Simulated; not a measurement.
# Sc4Cl12, a composed functional: a self-consistent calculation at fixed positions

Program: an electronic-structure code (development build), plane waves with its own PAW datasets. The cell is a slab in vacuum. It was generated, and needn't be a real material.

## Input

Lengths are in Å, energies in eV and positions fractional. Keys for the starting density, mixing and convergence are left out.

```yaml
crystal:
  lattice:
    - [9.125108, 0.0, 0.0]
    - [-4.378832, 10.324458, 0.0]
    - [0.0, 0.0, 19.94285281]
  atoms:
    - { symbol: Sc, position: [0.885662, 0.558789, 0.45086374] }
    - { symbol: Sc, position: [0.597849, 0.949461, 0.56243999] }
    - { symbol: Sc, position: [0.860302, 0.872989, 0.45015075] }
    - { symbol: Sc, position: [0.627719, 0.287843, 0.55828071] }
    - { symbol: Cl, position: [0.059153, 0.112645, 0.45686539] }
    - { symbol: Cl, position: [0.800384, 0.513366, 0.56640059] }
    - { symbol: Cl, position: [0.076961, 0.447418, 0.47080724] }
    - { symbol: Cl, position: [0.807948, 0.858747, 0.56905845] }
    - { symbol: Cl, position: [0.054132, 0.769831, 0.4612873] }
    - { symbol: Cl, position: [0.784538, 0.188195, 0.57378214] }
    - { symbol: Cl, position: [0.665621, 0.32543, 0.43132338] }
    - { symbol: Cl, position: [0.396242, 0.727235, 0.55369236] }
    - { symbol: Cl, position: [0.68411, 0.963071, 0.43204558] }
    - { symbol: Cl, position: [0.418401, 0.382302, 0.54816814] }
    - { symbol: Cl, position: [0.672818, 0.63123, 0.42621786] }
    - { symbol: Cl, position: [0.40654, 0.066422, 0.53178382] }
kpoints:
  mp_grid: { grid: [2, 2, 1], shift: [0.5, 0.0, 0.0] }
magnetization:
  spin_polarized: false
scf:
  occupations: { method: fermi_dirac }
  lower_state_search: "off"
hamiltonian:
  pseudopotentials: { kind: paw }
  xc: { exchange: { b88: 0.35, rpw86: 0.65 }, correlation: pbesol }
efield:
  axis: 3
  dipole_correction: true
  amplitude: -0.113
basis:
  ecutwfc: 420
```

## Result

- Free energy: -21770.9490 eV per cell, -1360.6843 eV per atom (its zero depends on the PAW datasets)
- Energy extrapolated to zero smearing: -21770.9460 eV per cell
- Valence electrons: 128
- k-points at the start of the run: 2
- Spin: not polarised

Electrons near each atom are the smooth valence density's integral over a sphere (radii in Å: Sc 1.40, Cl 1.28). The spheres may overlap, only waves up to 11 Å⁻¹ are summed, and the values aren't ionic charges.

| Atom | Electrons |
|---|---|
| Sc 1 | 9.63 |
| Sc 2 | 9.36 |
| Sc 3 | 9.64 |
| Sc 4 | 9.74 |
| Cl 5 | 6.13 |
| Cl 6 | 6.28 |
| Cl 7 | 6.14 |
| Cl 8 | 6.25 |
| Cl 9 | 6.31 |
| Cl 10 | 6.34 |
| Cl 11 | 6.20 |
| Cl 12 | 6.13 |
| Cl 13 | 6.27 |
| Cl 14 | 6.15 |
| Cl 15 | 6.23 |
| Cl 16 | 6.18 |

Long-wave Fourier components of the smooth valence density, as its integral over the cell times exp(-iG·r), in electrons:

| h k l | d, Å | Re | Im |
|---|---|---|---|
| 0 0 1 | 19.943 | -118 | 2.26 |
| 0 1 0 | 10.325 | 3.31 | 3.50 |
| 0 0 2 | 9.971 | 91.3 | -3.67 |
| 0 1 1 | 9.169 | 2.73 | -0.15 |
| 0 1 -1 | 9.169 | -8.76 | -6.39 |
| 1 0 0 | 8.401 | -2.67 | 43.6 |
| 1 -1 0 | 8.291 | -4.63 | -10.2 |
| 1 0 1 | 7.742 | 2.20 | -50.5 |
| 1 0 -1 | 7.742 | 1.33 | -27.2 |
| 1 -1 1 | 7.656 | 1.32 | 2.77 |
| 1 -1 -1 | 7.656 | 7.43 | 16.8 |
| 0 1 2 | 7.172 | -8.23 | -2.88 |
| 0 1 -2 | 7.172 | 12.6 | 8.15 |
| 0 0 3 | 6.648 | -54.7 | 3.68 |

This state isn't known to be the ground state.
